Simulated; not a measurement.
# P2Pd2Y, PBE +U with spin-orbit coupling: a self-consistent calculation at fixed positions

Program: an electronic-structure code (development build), plane waves with its own PAW datasets. The cell is a known structure type with other elements put in, at an estimated volume. It was generated, and needn't be a real material.

## Input

Lengths are in Å, energies in eV and positions fractional. Keys for the starting density, mixing and convergence are left out.

```yaml
crystal:
  lattice:
    - [0.0, 3.996374, 0.0]
    - [3.996374, 0.0, 0.0]
    - [1.998187, 1.998187, -4.832102]
  atoms:
    - { symbol: P, position: [0.375, 0.375, 0.25] }
    - { symbol: P, position: [0.625, 0.625, 0.75] }
    - { symbol: Pd, position: [0.75, 0.25, 0.5], spin: 1, spin_axis: [0.35696, 0.35696, -0.86322] }
    - { symbol: Pd, position: [0.25, 0.75, 0.5], spin: 1, spin_axis: [0.35696, 0.35696, -0.86322] }
    - { symbol: "Y", position: [0.0, 0.0, 0.0] }
kpoints:
  mp_grid: { grid: [5, 5, 4], shift: [0.0, 0.0, 0.0] }
magnetization:
  noncollinear: true
  spin_orbit: true
scf:
  occupations: { method: gaussian, width: 0.0561 }
hamiltonian:
  pseudopotentials: { kind: paw_fr }
  xc: pbe
  hubbard:
    projectors: all-electron-ortho-atomic
    sites: [{ species: Pd, l: d, u_eff: 2.28 }]
basis:
  ecutwfc: 420
```

## Result

- Free energy: -19313.1895 eV per cell, -3862.6379 eV per atom (its zero depends on the PAW datasets)
- Energy extrapolated to zero smearing: -19313.1881 eV per cell
- Valence electrons: 57
- k-points at the start of the run: 33
- Spin: spinor wavefunctions, with every site's spin moment under 0.01 μB

Electrons near each atom are the smooth valence density's integral over a sphere (radii in Å: P 1.39, Pd 1.40, Y 1.40). The spheres may overlap, only waves up to 11 Å⁻¹ are summed, and the values aren't ionic charges.

| Atom | Electrons |
|---|---|
| P 1 | 5.15 |
| P 2 | 5.15 |
| Pd 3 | 17.93 |
| Pd 4 | 17.93 |
| Y 5 | 8.90 |

Eigenvalues of the Hubbard occupation matrices (spin and orbital together):

- Pd 3 4d: 0.91 0.91 0.92 0.92 0.92 0.92 0.95 0.95 0.97 0.97
- Pd 4 4d: 0.91 0.91 0.92 0.92 0.92 0.92 0.95 0.95 0.97 0.97

Long-wave Fourier components of the smooth valence density, as its integral over the cell times exp(-iG·r), in electrons:

| h k l | d, Å | Re | Im |
|---|---|---|---|
| 0 0 1 | 4.832 | -22.2 | 0.00 |
| 0 1 0 | 3.693 | 2.88 | 0.00 |
| 0 1 1 | 3.693 | 2.88 | 0.00 |
| 1 0 0 | 3.693 | 2.88 | 0.00 |
| 1 0 1 | 3.693 | 2.88 | 0.00 |
| 1 1 1 | 2.826 | -14.4 | 0.00 |
| 1 -1 0 | 2.826 | -14.4 | 0.00 |
| 0 1 2 | 2.508 | 5.64 | 0.00 |
| 0 1 -1 | 2.508 | 5.63 | 0.00 |
| 1 0 2 | 2.508 | 5.64 | 0.00 |
| 1 0 -1 | 2.508 | 5.63 | 0.00 |
| 1 1 0 | 2.439 | 23.2 | 0.00 |
| 1 1 2 | 2.439 | 23.2 | 0.00 |
| 1 -1 1 | 2.439 | 23.2 | 0.00 |

This state isn't known to be the ground state.
